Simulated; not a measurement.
# Ge7Li4SnCa4, PBE: a self-consistent calculation at fixed positions

Program: an electronic-structure code (development build), plane waves with its own PAW datasets. The cell is a crystal's, with a point defect. It was generated, and needn't be a real material.

## Input

Lengths are in Å, energies in eV and positions fractional. Keys for the starting density, mixing and convergence are left out.

```yaml
crystal:
  lattice:
    - [8.278544, 0.020328, -0.04961]
    - [0.009899, 4.007105, -0.001705]
    - [-0.066208, -0.004673, 10.957689]
  atoms:
    - { symbol: Ge, position: [0.626737, 0.210561, 0.649876] }
    - { symbol: Ge, position: [0.857979, 0.732541, 0.149115] }
    - { symbol: Ge, position: [0.146079, 0.264525, 0.814612] }
    - { symbol: Ge, position: [0.363515, 0.708921, 0.292241] }
    - { symbol: Li, position: [0.008465, 0.242295, 0.648122] }
    - { symbol: Li, position: [0.510309, 0.686375, 0.128601] }
    - { symbol: Li, position: [0.5014, 0.310759, 0.898787] }
    - { symbol: Li, position: [0.998284, 0.767302, 0.379252] }
    - { symbol: Ge, position: [0.249196, 0.2692, 0.441285] }
    - { symbol: Sn, position: [0.257809, 0.745374, 0.966722] }
    - { symbol: Ge, position: [0.734112, 0.224785, 0.065707] }
    - { symbol: Ge, position: [0.757125, 0.700565, 0.583489] }
    - { symbol: Ca, position: [0.155556, 0.202021, 0.13789] }
    - { symbol: Ca, position: [0.379746, 0.731566, 0.654438] }
    - { symbol: Ca, position: [0.600805, 0.195939, 0.341116] }
    - { symbol: Ca, position: [0.865072, 0.727304, 0.889982] }
kpoints:
  mp_grid: { grid: [2, 5, 2], shift: [0.5, 0.0, 0.5] }
magnetization:
  spin_polarized: false
scf:
  occupations: { method: fermi_dirac, width: 0.023 }
  lower_state_search: "off"
hamiltonian:
  pseudopotentials: { kind: paw }
  xc: pbe
basis:
  ecutwfc: 420
```

## Result

- Free energy: -44180.0897 eV per cell, -2761.2556 eV per atom (its zero depends on the PAW datasets)
- Energy extrapolated to zero smearing: -44180.0803 eV per cell
- Valence electrons: 164
- k-points at the start of the run: 10
- Spin: not polarised

Electrons near each atom are the smooth valence density's integral over a sphere (radii in Å: Ge 1.40, Li 1.40, Sn 1.40, Ca 1.40). The spheres may overlap, only waves up to 11 Å⁻¹ are summed, and the values aren't ionic charges.

| Atom | Electrons |
|---|---|
| Ge 1 | 13.04 |
| Ge 2 | 13.04 |
| Ge 3 | 12.94 |
| Ge 4 | 12.99 |
| Li 5 | 2.84 |
| Li 6 | 3.01 |
| Li 7 | 2.65 |
| Li 8 | 2.50 |
| Ge 9 | 12.75 |
| Sn 10 | 12.42 |
| Ge 11 | 13.06 |
| Ge 12 | 12.97 |
| Ca 13 | 8.56 |
| Ca 14 | 8.44 |
| Ca 15 | 8.45 |
| Ca 16 | 8.47 |

Long-wave Fourier components of the smooth valence density, as its integral over the cell times exp(-iG·r), in electrons:

| h k l | d, Å | Re | Im |
|---|---|---|---|
| 0 0 1 | 10.957 | 6.41 | -2.73 |
| 1 0 0 | 8.278 | -5.69 | -2.02 |
| 1 0 -1 | 6.644 | 23.3 | -2.79 |
| 1 0 1 | 6.567 | 17.5 | 4.14 |
| 0 0 2 | 5.479 | 1.68 | -15.2 |
| 1 0 -2 | 4.594 | -34.0 | 3.29 |
| 1 0 2 | 4.543 | 43.2 | 8.93 |
| 2 0 0 | 4.139 | -43.1 | 0.00 |
| 0 1 0 | 4.007 | -4.42 | -0.87 |
| 2 0 -1 | 3.888 | -21.2 | 3.22 |
| 2 0 1 | 3.857 | 11.2 | 5.90 |
| 0 1 -1 | 3.764 | -6.43 | 8.00 |
| 0 1 1 | 3.762 | 10.2 | 4.91 |
| 0 0 3 | 3.652 | 9.26 | 2.86 |

This state isn't known to be the ground state.
